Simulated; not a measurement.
# SrB6, LDA: a self-consistent calculation at fixed positions

Program: an electronic-structure code (development build), plane waves with its own PAW datasets. The cell is a known structure type with other elements put in, at an estimated volume, with no exact symmetry. It was generated, and needn't be a real material.

## Input

Lengths are in Å, energies in eV and positions fractional. Keys for the starting density, mixing and convergence are left out.

```yaml
crystal:
  lattice:
    - [4.03763735, 0.14015688, -0.02105262]
    - [0.14015688, 4.18399137, -0.06304572]
    - [-0.02105262, -0.06304572, 4.22757955]
  atoms:
    - { symbol: Sr, position: [0.020056, 0.97412, 0.966032] }
    - { symbol: B, position: [0.490347, 0.483842, 0.265839] }
    - { symbol: B, position: [0.533022, 0.440801, 0.812909] }
    - { symbol: B, position: [0.180409, 0.459257, 0.502747] }
    - { symbol: B, position: [0.79725, 0.512364, 0.469886] }
    - { symbol: B, position: [0.502099, 0.205375, 0.452276] }
    - { symbol: B, position: [0.494172, 0.754212, 0.542534] }
kpoints:
  mp_grid: { grid: [5, 4, 4], shift: [0.5, 0.0, 0.0] }
magnetization:
  spin_polarized: false
scf:
  occupations: { method: cold, width: 0.032 }
  lower_state_search: "off"
hamiltonian:
  pseudopotentials: { kind: paw }
  xc: lda
basis:
  ecutwfc: 420
```

## Result

- Free energy: -4342.4043 eV per cell, -620.3435 eV per atom (its zero depends on the PAW datasets)
- Energy extrapolated to zero smearing: -4342.4044 eV per cell
- Valence electrons: 28
- k-points at the start of the run: 42
- Spin: not polarised

Electrons near each atom are the smooth valence density's integral over a sphere (radii in Å: Sr 1.40, B 1.15). The spheres may overlap, only waves up to 11 Å⁻¹ are summed, and the values aren't ionic charges.

| Atom | Electrons |
|---|---|
| Sr 1 | 8.11 |
| B 2 | 4.25 |
| B 3 | 3.16 |
| B 4 | 3.74 |
| B 5 | 4.00 |
| B 6 | 3.77 |
| B 7 | 3.65 |

Long-wave Fourier components of the smooth valence density, as its integral over the cell times exp(-iG·r), in electrons:

| h k l | d, Å | Re | Im |
|---|---|---|---|
| 0 0 1 | 4.226 | -1.28 | 0.76 |
| 0 1 0 | 4.175 | -1.14 | -0.21 |
| 1 0 0 | 4.031 | -0.42 | -0.44 |
| 0 1 -1 | 3.015 | 7.18 | -0.67 |
| 1 1 0 | 3.004 | 5.70 | 0.35 |
| 1 0 -1 | 2.929 | 5.60 | -1.61 |
| 0 1 1 | 2.927 | 5.74 | 2.08 |
| 1 0 1 | 2.904 | 5.67 | 0.67 |
| 1 -1 0 | 2.806 | 5.45 | -1.93 |
| 1 1 -1 | 2.481 | 4.72 | -0.33 |
| 1 1 1 | 2.417 | 5.20 | 1.06 |
| 1 -1 1 | 2.353 | 3.74 | -0.63 |
| 1 -1 -1 | 2.323 | 3.87 | -1.51 |
| 0 0 2 | 2.113 | 3.66 | 2.06 |

This state isn't known to be the ground state.
